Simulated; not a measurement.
# CoCrS2, a composed functional: a self-consistent calculation at fixed positions

Program: an electronic-structure code (development build), plane waves with its own PAW datasets. The cell is a known structure type with other elements put in, at an estimated volume. It was generated, and needn't be a real material.

## Input

Lengths are in Å, energies in eV and positions fractional. Keys for the starting density, mixing and convergence are left out.

```yaml
crystal:
  lattice:
    - [1.70472341, 2.95266455, 0.0]
    - [-1.70472341, 2.95266455, 0.0]
    - [0.0, -1.96844271, 6.0921278]
  atoms:
    - { symbol: Co, position: [0.1475, 0.1475, 0.4425], spin: 3.0 }
    - { symbol: Cr, position: [0.0, 0.0, 0.0], spin: 3.0 }
    - { symbol: S, position: [0.2661, 0.2661, 0.7983], spin: 0.0 }
    - { symbol: S, position: [0.7417, 0.7417, 0.2251], spin: 0.0 }
kpoints:
  mp_grid: { grid: [6, 6, 3], shift: [0, 0, 0] }
magnetization:
  spin_polarized: true
scf:
  occupations: { method: fermi_dirac }
hamiltonian:
  pseudopotentials: { kind: paw }
  xc:
    exchange: pbe
    correlation: pbe
    exx: { coeff: 0.307, omega: 0.166 }
basis:
  ecutwfc: 420
```

## Result

- Free energy: -10309.1266 eV per cell, -2577.2817 eV per atom (its zero depends on the PAW datasets)
- Energy extrapolated to zero smearing: -10309.1266 eV per cell
- Valence electrons: 43
- k-points at the start of the run: 34
- Spin: collinear
- Total spin moment of the cell: about 5.0 μB

Electrons near each atom are the smooth valence density's integral over a sphere (radii in Å: Co 1.39, Cr 1.40, S 1.32). The spheres may overlap, only waves up to 11 Å⁻¹ are summed, and the values aren't ionic charges. The spin moments are the program's own, from other spheres that don't overlap.

| Atom | Electrons | Spin moment, μB |
|---|---|---|
| Co 1 | 16.64 | 1.84 |
| Cr 2 | 13.64 | 2.77 |
| S 3 | 5.69 | -0.07 |
| S 4 | 5.68 | -0.02 |

Long-wave Fourier components of the smooth valence density, as its integral over the cell times exp(-iG·r), in electrons:

| h k l | d, Å | Re | Im |
|---|---|---|---|
| 0 0 1 | 6.092 | 0.07 | -5.67 |
| 0 0 2 | 3.046 | 14.1 | 9.17 |
| 0 1 0 | 2.915 | 16.3 | -9.93 |
| 1 0 0 | 2.915 | 16.3 | -9.93 |
| 1 1 -1 | 2.915 | 16.3 | 9.93 |
| 0 1 -1 | 2.810 | 0.88 | 11.5 |
| 1 0 -1 | 2.810 | 0.88 | 11.5 |
| 1 1 0 | 2.810 | 0.88 | -11.5 |
| 0 1 1 | 2.480 | 1.84 | 5.73 |
| 1 0 1 | 2.480 | 1.84 | 5.73 |
| 1 1 -2 | 2.480 | 1.84 | -5.73 |
| 0 1 -2 | 2.297 | 5.64 | -10.8 |
| 1 0 -2 | 2.297 | 5.64 | -10.8 |
| 1 1 1 | 2.297 | 5.64 | 10.8 |

This state isn't known to be the ground state.
